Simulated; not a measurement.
# Y2Pb5, HSE06: a self-consistent calculation at fixed positions

Program: an electronic-structure code (development build), plane waves with its own PAW datasets. The cell is a crystal's, with a point defect. It was generated, and needn't be a real material.

## Input

Lengths are in Å, energies in eV and positions fractional. Keys for the starting density, mixing and convergence are left out.

```yaml
crystal:
  lattice:
    - [9.368485, 0.037542, -0.145406]
    - [0.018771, 4.772631, 0.077003]
    - [-0.072703, 0.077003, 4.68697]
  atoms:
    - { symbol: "Y", position: [0.973768, 0.007621, 0.946313] }
    - { symbol: "Y", position: [0.503625, 0.026581, 0.969542] }
    - { symbol: Pb, position: [0.991165, 0.48022, 0.473775] }
    - { symbol: Pb, position: [0.527634, 0.460726, 0.478043] }
    - { symbol: Pb, position: [0.224684, 0.971024, 0.540835] }
    - { symbol: Pb, position: [0.220009, 0.482701, 0.954978] }
    - { symbol: Pb, position: [0.763063, 0.470716, 0.043433] }
kpoints:
  mp_grid: { grid: [1, 3, 3], shift: [0, 0, 0] }
magnetization:
  spin_polarized: false
scf:
  occupations: { method: fermi_dirac, width: 0.0266 }
hamiltonian:
  pseudopotentials: { kind: paw }
  xc: hse06
basis:
  ecutwfc: 420
```

## Result

The hybrid ran on the mesh above. Its free energy and density were then corrected to a 2×4×4 mesh, by adding the change that a PBE run showed between the two meshes.

- Free energy: -67253.5076 eV per cell, -9607.6439 eV per atom (its zero depends on the PAW datasets)
- Valence electrons: 92
- k-points at the start of the run: 5
- Spin: not polarised

Electrons near each atom are the smooth valence density's integral over a sphere (radii in Å: Y 1.40, Pb 1.40). The spheres may overlap, only waves up to 11 Å⁻¹ are summed, and the values aren't ionic charges.

| Atom | Electrons |
|---|---|
| Y 1 | 8.83 |
| Y 2 | 8.72 |
| Pb 3 | 12.17 |
| Pb 4 | 12.09 |
| Pb 5 | 12.12 |
| Pb 6 | 12.12 |
| Pb 7 | 12.16 |

Long-wave Fourier components of the smooth valence density, as its integral over the cell times exp(-iG·r), in electrons:

| h k l | d, Å | Re | Im |
|---|---|---|---|
| 1 0 0 | 9.365 | 5.57 | -7.76 |
| 0 1 0 | 4.771 | -16.1 | -6.78 |
| 0 0 1 | 4.683 | 3.93 | 3.56 |
| 2 0 0 | 4.682 | 5.05 | -5.76 |
| 1 1 0 | 4.266 | 1.68 | -8.66 |
| 1 0 -1 | 4.242 | -7.09 | 7.29 |
| 1 -1 0 | 4.236 | -4.52 | -12.5 |
| 1 0 1 | 4.137 | 8.37 | 9.93 |
| 0 1 1 | 3.398 | 2.72 | 5.45 |
| 2 0 -1 | 3.364 | -14.1 | 5.73 |
| 2 1 0 | 3.356 | 3.11 | -0.79 |
| 2 -1 0 | 3.327 | 3.38 | 5.81 |
| 0 1 -1 | 3.289 | 3.90 | -9.27 |
| 2 0 1 | 3.261 | -11.6 | 2.82 |

This state isn't known to be the ground state.
